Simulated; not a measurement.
# Ba2F2Ni2Sb2, PBEsol with spin-orbit coupling: a self-consistent calculation at fixed positions

Program: an electronic-structure code (development build), plane waves with its own PAW datasets. The cell is a known structure type with other elements put in, at an estimated volume. It was generated, and needn't be a real material.

## Input

Lengths are in Å, energies in eV and positions fractional. Keys for the starting density, mixing and convergence are left out.

```yaml
crystal:
  lattice:
    - [4.44424, 0.0, 0.0]
    - [0.0, 4.44424, 0.0]
    - [0.0, 0.0, 9.791888]
  atoms:
    - { symbol: Ba, position: [0.75, 0.75, 0.35079] }
    - { symbol: Ba, position: [0.25, 0.25, 0.64921] }
    - { symbol: F, position: [0.25, 0.75, 0.5] }
    - { symbol: F, position: [0.75, 0.25, 0.5] }
    - { symbol: Ni, position: [0.25, 0.75, 0.0], spin: 2, spin_axis: [0.13, -0.38172, 0.91509] }
    - { symbol: Ni, position: [0.75, 0.25, 0.0], spin: 2, spin_axis: [0.13, -0.38172, 0.91509] }
    - { symbol: Sb, position: [0.25, 0.25, 0.16604] }
    - { symbol: Sb, position: [0.75, 0.75, 0.83396] }
kpoints:
  mp_grid: { grid: [4, 4, 2], shift: [0.5, 0.5, 0.5] }
magnetization:
  noncollinear: true
  spin_orbit: true
scf:
  occupations: { method: cold, width: 0.0147 }
hamiltonian:
  pseudopotentials: { kind: paw_fr }
  xc: pbesol
basis:
  ecutwfc: 420
```

## Result

- Free energy: -37774.0679 eV per cell, -4721.7585 eV per atom (its zero depends on the PAW datasets)
- Energy extrapolated to zero smearing: -37774.0676 eV per cell
- Valence electrons: 100
- k-points at the start of the run: 16
- Spin: spinor wavefunctions
- Total spin moment of the cell: about (0.2, -0.5, 0.0) μB

Electrons near each atom are the smooth valence density's integral over a sphere (radii in Å: Ba 1.40, F 0.96, Ni 1.38, Sb 1.40). The spheres may overlap, only waves up to 11 Å⁻¹ are summed, and the values aren't ionic charges. The spin moments are the program's own, under a smooth weight round each atom that overlaps its neighbours', so an atom can show some of a neighbour's spin and they needn't add up to the total.

| Atom | Electrons | Spin moment (x, y, z), μB |
|---|---|---|
| Ba 1 | 7.36 | 0.00, 0.00, 0.00 |
| Ba 2 | 7.36 | 0.00, 0.00, 0.00 |
| F 3 | 6.68 | 0.00, 0.00, 0.00 |
| F 4 | 6.68 | 0.00, 0.00, 0.00 |
| Ni 5 | 17.25 | 0.06, -0.18, 0.00 |
| Ni 6 | 17.25 | 0.06, -0.18, 0.00 |
| Sb 7 | 13.10 | 0.00, -0.01, 0.00 |
| Sb 8 | 13.10 | 0.00, -0.01, 0.00 |

Long-wave Fourier components of the smooth valence density, as its integral over the cell times exp(-iG·r), in electrons:

| h k l | d, Å | Re | Im |
|---|---|---|---|
| 0 0 1 | 9.792 | 25.1 | 0.00 |
| 0 0 2 | 4.896 | 29.3 | 0.00 |
| 0 1 1 | 4.047 | -10.4 | 0.00 |
| 0 1 -1 | 4.047 | 10.4 | 0.00 |
| 1 0 1 | 4.047 | -10.4 | 0.00 |
| 1 0 -1 | 4.047 | 10.4 | 0.00 |
| 0 1 2 | 3.291 | -24.2 | 0.00 |
| 0 1 -2 | 3.291 | 24.2 | 0.00 |
| 1 0 2 | 3.291 | -24.2 | 0.00 |
| 1 0 -2 | 3.291 | 24.2 | 0.00 |
| 0 0 3 | 3.264 | 5.13 | 0.00 |
| 1 1 0 | 3.143 | 13.2 | 0.00 |
| 1 -1 0 | 3.143 | -13.2 | 0.00 |
| 1 1 1 | 2.992 | 11.3 | 0.00 |

This state isn't known to be the ground state.
